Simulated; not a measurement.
# YbPb, LDA with spin-orbit coupling: a self-consistent calculation at fixed positions

Program: an electronic-structure code (development build), plane waves with its own PAW datasets. The cell is a known structure type with other elements put in, at an estimated volume. It was generated, and needn't be a real material.

## Input

Lengths are in Å, energies in eV and positions fractional. Keys for the starting density, mixing and convergence are left out.

```yaml
crystal:
  lattice:
    - [0.0, 3.046168, 3.046168]
    - [3.046168, 0.0, 3.046168]
    - [3.046168, 3.046168, 0.0]
  atoms:
    - { symbol: Yb, position: [0.0, 0.0, 0.0] }
    - { symbol: Pb, position: [0.5, 0.5, 0.5] }
kpoints:
  mp_grid: { grid: [5, 5, 5], shift: [0.0, 0.0, 0.0] }
magnetization:
  noncollinear: true
  spin_orbit: true
scf:
  occupations: { method: fermi_dirac }
hamiltonian:
  pseudopotentials: { kind: paw_fr }
  xc: lda
basis:
  ecutwfc: 420
```

## Result

- Free energy: -25215.9650 eV per cell, -12607.9825 eV per atom (its zero depends on the PAW datasets)
- Energy extrapolated to zero smearing: -25215.8858 eV per cell
- Valence electrons: 38
- k-points at the start of the run: 10
- Spin: spinor wavefunctions, with every site's spin moment under 0.01 μB

Electrons near each atom are the smooth valence density's integral over a sphere (radii in Å: Yb 1.40, Pb 1.40). The spheres may overlap, only waves up to 11 Å⁻¹ are summed, and the values aren't ionic charges.

| Atom | Electrons |
|---|---|
| Yb 1 | 22.05 |
| Pb 2 | 12.31 |

Long-wave Fourier components of the smooth valence density, as its integral over the cell times exp(-iG·r), in electrons:

| h k l | d, Å | Re | Im |
|---|---|---|---|
| 0 0 1 | 3.517 | 9.08 | 0.00 |
| 0 1 0 | 3.517 | 9.08 | 0.00 |
| 1 0 0 | 3.517 | 9.08 | 0.00 |
| 1 1 1 | 3.517 | 9.08 | 0.00 |
| 0 1 1 | 3.046 | 24.1 | 0.00 |
| 1 0 1 | 3.046 | 24.1 | 0.00 |
| 1 1 0 | 3.046 | 24.1 | 0.00 |
| 0 1 -1 | 2.154 | 17.6 | 0.00 |
| 1 0 -1 | 2.154 | 17.6 | 0.00 |
| 1 1 2 | 2.154 | 17.6 | 0.00 |
| 1 2 1 | 2.154 | 17.6 | 0.00 |
| 1 -1 0 | 2.154 | 17.6 | 0.00 |
| 2 1 1 | 2.154 | 17.6 | 0.00 |
| 1 1 -1 | 1.837 | 7.24 | 0.00 |

This state isn't known to be the ground state.
